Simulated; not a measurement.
# Pd2Sb2Yb2, PBE: a self-consistent calculation at fixed positions

Program: an electronic-structure code (development build), plane waves with its own PAW datasets. The cell is strained, with displaced atoms. It was generated, and needn't be a real material.

## Input

Lengths are in Å, energies in eV and positions fractional. Keys for the starting density, mixing and convergence are left out.

```yaml
crystal:
  lattice:
    - [-6.382743, 3.195571, 3.275565]
    - [3.18446, -0.020727, 3.282469]
    - [3.205088, 3.264361, -0.041356]
  atoms:
    - { symbol: Pd, position: [0.001859, 0.982116, 0.979535] }
    - { symbol: Pd, position: [0.507591, 0.53041, 0.435433] }
    - { symbol: Sb, position: [0.276104, 0.773067, 0.797904] }
    - { symbol: Sb, position: [0.747698, 0.254352, 0.257634] }
    - { symbol: Yb, position: [0.0885, 0.4021, 0.267645] }
    - { symbol: Yb, position: [0.629111, 0.844623, 0.863222] }
kpoints:
  mp_grid: { grid: [3, 5, 5], shift: [0.0, 0.0, 0.5] }
magnetization:
  spin_polarized: false
scf:
  occupations: { method: fermi_dirac }
  lower_state_search: "off"
hamiltonian:
  pseudopotentials: { kind: paw }
  xc: pbe
basis:
  ecutwfc: 420
```

## Result

- Free energy: -54503.9990 eV per cell, -9083.9998 eV per atom (its zero depends on the PAW datasets)
- Energy extrapolated to zero smearing: -54503.8579 eV per cell
- Valence electrons: 114
- k-points at the start of the run: 38
- Spin: not polarised

Electrons near each atom are the smooth valence density's integral over a sphere (radii in Å: Pd 1.40, Sb 1.40, Yb 1.40). The spheres may overlap, only waves up to 11 Å⁻¹ are summed, and the values aren't ionic charges.

| Atom | Electrons |
|---|---|
| Pd 1 | 17.36 |
| Pd 2 | 17.27 |
| Sb 3 | 13.29 |
| Sb 4 | 13.39 |
| Yb 5 | 22.47 |
| Yb 6 | 22.47 |

Long-wave Fourier components of the smooth valence density, as its integral over the cell times exp(-iG·r), in electrons:

| h k l | d, Å | Re | Im |
|---|---|---|---|
| 1 0 0 | 7.438 | 1.17 | 5.18 |
| 0 1 0 | 3.966 | -3.40 | 8.88 |
| 0 0 1 | 3.951 | 14.0 | -8.68 |
| 1 -1 -1 | 3.863 | -1.81 | -0.50 |
| 1 0 -1 | 3.787 | 14.5 | 25.1 |
| 1 -1 0 | 3.755 | 2.66 | 34.9 |
| 0 1 1 | 3.725 | -7.28 | 45.2 |
| 2 0 0 | 3.719 | 13.8 | -33.3 |
| 1 1 0 | 3.291 | 8.81 | -8.60 |
| 1 0 1 | 3.252 | 14.0 | -13.2 |
| 2 -1 -1 | 3.193 | 8.77 | 1.19 |
| 2 0 -1 | 2.995 | 3.03 | 2.61 |
| 1 1 1 | 2.971 | -3.29 | 1.49 |
| 2 -1 0 | 2.956 | -9.37 | 4.86 |

This state isn't known to be the ground state.
